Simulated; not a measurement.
# Mg2Mn4O8, a composed functional: a self-consistent calculation at fixed positions

Program: an electronic-structure code (development build), plane waves with its own PAW datasets. The cell is disordered. It was generated, and needn't be a real material.

## Input

Lengths are in Å, energies in eV and positions fractional. Keys for the starting density, mixing and convergence are left out.

```yaml
crystal:
  lattice:
    - [5.729643, -0.285891, 0.626774]
    - [-0.420348, 6.493299, 0.75879]
    - [0.094764, -0.019524, 4.457039]
  atoms:
    - { symbol: Mg, position: [0.894824, 0.874145, 0.448011] }
    - { symbol: Mg, position: [0.528717, 0.888551, 0.101335] }
    - { symbol: Mn, position: [0.923623, 0.417459, 0.286813] }
    - { symbol: Mn, position: [0.188523, 0.688139, 0.82061] }
    - { symbol: Mn, position: [0.455777, 0.461872, 0.454202] }
    - { symbol: Mn, position: [0.295807, 0.236761, 0.018997] }
    - { symbol: O, position: [0.338879, 0.046213, 0.531446] }
    - { symbol: O, position: [0.611589, 0.172963, 0.332207] }
    - { symbol: O, position: [0.975574, 0.384737, 0.782642] }
    - { symbol: O, position: [0.194841, 0.683993, 0.320795] }
    - { symbol: O, position: [0.716841, 0.188524, 0.687108] }
    - { symbol: O, position: [0.675088, 0.378176, 0.938597] }
    - { symbol: O, position: [0.055998, 0.000863, 0.838482] }
    - { symbol: O, position: [0.723804, 0.651602, 0.866172] }
kpoints:
  mp_grid: { grid: [3, 3, 4], shift: [0.5, 0.5, 0.0] }
magnetization:
  spin_polarized: false
scf:
  occupations: { method: fermi_dirac }
  lower_state_search: "off"
hamiltonian:
  pseudopotentials: { kind: paw }
  xc: { exchange: r2scan, correlation: pbesol }
basis:
  ecutwfc: 500
```

## Result

- Free energy: -24017.4180 eV per cell, -1715.5299 eV per atom (its zero depends on the PAW datasets)
- Energy extrapolated to zero smearing: -24017.1775 eV per cell
- Valence electrons: 128
- k-points at the start of the run: 19
- Spin: not polarised

Electrons near each atom are the smooth valence density's integral over a sphere (radii in Å: Mg 1.40, Mn 1.40, O 0.95). The spheres may overlap, only waves up to 11 Å⁻¹ are summed, and the values aren't ionic charges.

| Atom | Electrons |
|---|---|
| Mg 1 | 8.74 |
| Mg 2 | 8.87 |
| Mn 3 | 14.12 |
| Mn 4 | 14.09 |
| Mn 5 | 14.00 |
| Mn 6 | 14.03 |
| O 7 | 5.42 |
| O 8 | 5.54 |
| O 9 | 5.48 |
| O 10 | 5.63 |
| O 11 | 5.47 |
| O 12 | 5.46 |
| O 13 | 5.50 |
| O 14 | 5.49 |

Long-wave Fourier components of the smooth valence density, as its integral over the cell times exp(-iG·r), in electrons:

| h k l | d, Å | Re | Im |
|---|---|---|---|
| 0 1 0 | 6.467 | -14.0 | -8.47 |
| 1 0 0 | 5.683 | -0.49 | -7.42 |
| 1 -1 0 | 4.539 | -10.6 | -10.1 |
| 0 0 1 | 4.386 | 1.93 | -1.16 |
| 1 1 0 | 4.042 | 2.63 | 7.58 |
| 0 1 1 | 3.861 | -3.61 | 1.57 |
| 1 0 1 | 3.739 | 5.31 | -0.22 |
| 0 1 -1 | 3.436 | 9.02 | -5.05 |
| 1 1 1 | 3.280 | -18.4 | -0.27 |
| 1 0 -1 | 3.255 | -4.97 | -14.6 |
| 0 2 0 | 3.233 | -3.54 | 10.9 |
| 1 -1 1 | 3.196 | 0.98 | 3.26 |
| 1 -1 -1 | 3.113 | -6.75 | -2.85 |
| 1 -2 0 | 2.962 | 15.6 | 2.67 |

This state isn't known to be the ground state.
